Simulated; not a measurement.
# SbNi2Li3B6, r2SCAN with spin-orbit coupling: a self-consistent calculation at fixed positions

Program: an electronic-structure code (development build), plane waves with its own PAW datasets. The cell is a known structure type with other elements put in, at an estimated volume. It was generated, and needn't be a real material.

## Input

Lengths are in Å, energies in eV and positions fractional. Keys for the starting density, mixing and convergence are left out.

```yaml
crystal:
  lattice:
    - [2.569389, 4.445814, 0.0]
    - [2.569389, -4.445814, 0.0]
    - [1.723485, 0.0, -4.814823]
  atoms:
    - { symbol: Sb, position: [0.0, 0.0, 0.0] }
    - { symbol: Ni, position: [0.3337, 0.6663, 0.0] }
    - { symbol: Ni, position: [0.6663, 0.3337, 0.0] }
    - { symbol: Li, position: [0.164, 0.836, 0.5] }
    - { symbol: Li, position: [0.836, 0.164, 0.5] }
    - { symbol: Li, position: [0.5, 0.5, 0.5] }
    - { symbol: B, position: [0.7632, 0.7632, 0.771] }
    - { symbol: B, position: [0.2368, 0.2368, 0.229] }
    - { symbol: B, position: [0.4083, 0.0873, 0.7717] }
    - { symbol: B, position: [0.9127, 0.5917, 0.2283] }
    - { symbol: B, position: [0.5917, 0.9127, 0.2283] }
    - { symbol: B, position: [0.0873, 0.4083, 0.7717] }
kpoints:
  mp_grid: { grid: [4, 4, 4], shift: [0.0, 0.0, 0.5] }
magnetization:
  noncollinear: true
  spin_orbit: true
scf:
  occupations: { method: fermi_dirac, width: 0.0443 }
hamiltonian:
  pseudopotentials: { kind: paw_fr }
  xc: r2scan
basis:
  ecutwfc: 500
```

## Result

- Free energy: -19712.7376 eV per cell, -1642.7281 eV per atom (its zero depends on the PAW datasets)
- Energy extrapolated to zero smearing: -19712.7184 eV per cell
- Valence electrons: 78
- k-points at the start of the run: 20
- Spin: spinor wavefunctions, with every site's spin moment under 0.01 μB

Electrons near each atom are the smooth valence density's integral over a sphere (radii in Å: Sb 1.40, Ni 1.38, Li 1.40, B 1.15). The spheres may overlap, only waves up to 11 Å⁻¹ are summed, and the values aren't ionic charges.

| Atom | Electrons |
|---|---|
| Sb 1 | 14.64 |
| Ni 2 | 18.47 |
| Ni 3 | 18.47 |
| Li 4 | 3.62 |
| Li 5 | 3.62 |
| Li 6 | 3.67 |
| B 7 | 2.99 |
| B 8 | 2.99 |
| B 9 | 2.95 |
| B 10 | 2.95 |
| B 11 | 2.95 |
| B 12 | 2.95 |

Long-wave Fourier components of the smooth valence density, as its integral over the cell times exp(-iG·r), in electrons:

| h k l | d, Å | Re | Im |
|---|---|---|---|
| 0 0 1 | 4.815 | 38.2 | 0.00 |
| 1 -1 0 | 4.446 | -3.39 | 0.00 |
| 1 0 0 | 4.250 | -3.94 | 0.00 |
| 0 1 0 | 4.250 | -3.94 | 0.00 |
| 1 0 1 | 3.791 | -4.35 | 0.00 |
| 0 1 1 | 3.791 | -4.35 | 0.00 |
| 1 -1 1 | 3.266 | -4.66 | 0.00 |
| 1 -1 -1 | 3.266 | -4.66 | 0.00 |
| 0 1 -1 | 2.801 | -5.03 | 0.00 |
| 1 0 -1 | 2.801 | -5.03 | 0.00 |
| 1 1 1 | 2.531 | 26.3 | 0.00 |
| 2 -1 0 | 2.527 | 27.5 | 0.00 |
| 1 -2 0 | 2.527 | 27.5 | 0.00 |
| 1 0 2 | 2.425 | -4.89 | 0.00 |

This state isn't known to be the ground state.
